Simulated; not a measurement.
# As2Zr2Be2, r2SCAN: a self-consistent calculation at fixed positions

Program: an electronic-structure code (development build), plane waves with its own PAW datasets. The cell is a known structure type with other elements put in, at an estimated volume, with no exact symmetry. It was generated, and needn't be a real material.

## Input

Lengths are in Å, energies in eV and positions fractional. Keys for the starting density, mixing and convergence are left out.

```yaml
crystal:
  lattice:
    - [3.96843508, -0.02495327, 0.03659667]
    - [-0.02495327, 3.91587372, -0.02447501]
    - [0.06070776, -0.04060077, 6.6404336]
  atoms:
    - { symbol: As, position: [0.005819, 0.505706, 0.775542] }
    - { symbol: As, position: [0.491796, 0.992402, 0.231826] }
    - { symbol: Zr, position: [0.982487, 0.498131, 0.366239] }
    - { symbol: Zr, position: [0.504732, 0.970885, 0.631071] }
    - { symbol: Be, position: [0.040258, 0.005377, 0.006136] }
    - { symbol: Be, position: [0.465632, 0.546445, 0.020345] }
kpoints:
  mp_grid: { grid: [5, 5, 3], shift: [0.0, 0.5, 0.5] }
magnetization:
  spin_polarized: false
scf:
  occupations: { method: gaussian, width: 0.0535 }
  lower_state_search: "off"
hamiltonian:
  pseudopotentials: { kind: paw }
  xc: r2scan
basis:
  ecutwfc: 500
```

## Result

- Free energy: -18307.7340 eV per cell, -3051.2890 eV per atom (its zero depends on the PAW datasets)
- Energy extrapolated to zero smearing: -18307.7307 eV per cell
- Valence electrons: 58
- k-points at the start of the run: 38
- Spin: not polarised

Electrons near each atom are the smooth valence density's integral over a sphere (radii in Å: As 1.40, Zr 1.40, Be 1.31). The spheres may overlap, only waves up to 11 Å⁻¹ are summed, and the values aren't ionic charges.

| Atom | Electrons |
|---|---|
| As 1 | 14.27 |
| As 2 | 14.38 |
| Zr 3 | 10.00 |
| Zr 4 | 9.99 |
| Be 5 | 1.73 |
| Be 6 | 1.79 |

Long-wave Fourier components of the smooth valence density, as its integral over the cell times exp(-iG·r), in electrons:

| h k l | d, Å | Re | Im |
|---|---|---|---|
| 0 0 1 | 6.639 | -6.93 | -0.47 |
| 1 0 0 | 3.968 | -0.03 | -0.41 |
| 0 1 0 | 3.915 | -0.12 | 2.59 |
| 1 0 1 | 3.434 | 0.84 | 10.5 |
| 0 1 -1 | 3.391 | 0.34 | 11.1 |
| 1 0 -1 | 3.379 | 0.40 | -12.8 |
| 0 1 1 | 3.355 | -1.28 | -12.1 |
| 0 0 2 | 3.320 | -20.3 | 0.68 |
| 1 -1 0 | 2.804 | -29.2 | 0.73 |
| 1 1 0 | 2.770 | -28.8 | -1.93 |
| 1 -1 1 | 2.604 | 3.38 | -0.14 |
| 1 0 2 | 2.569 | -0.36 | 15.0 |
| 1 -1 -1 | 2.564 | 5.45 | -0.40 |
| 1 1 1 | 2.560 | 3.01 | 0.81 |

This state isn't known to be the ground state.
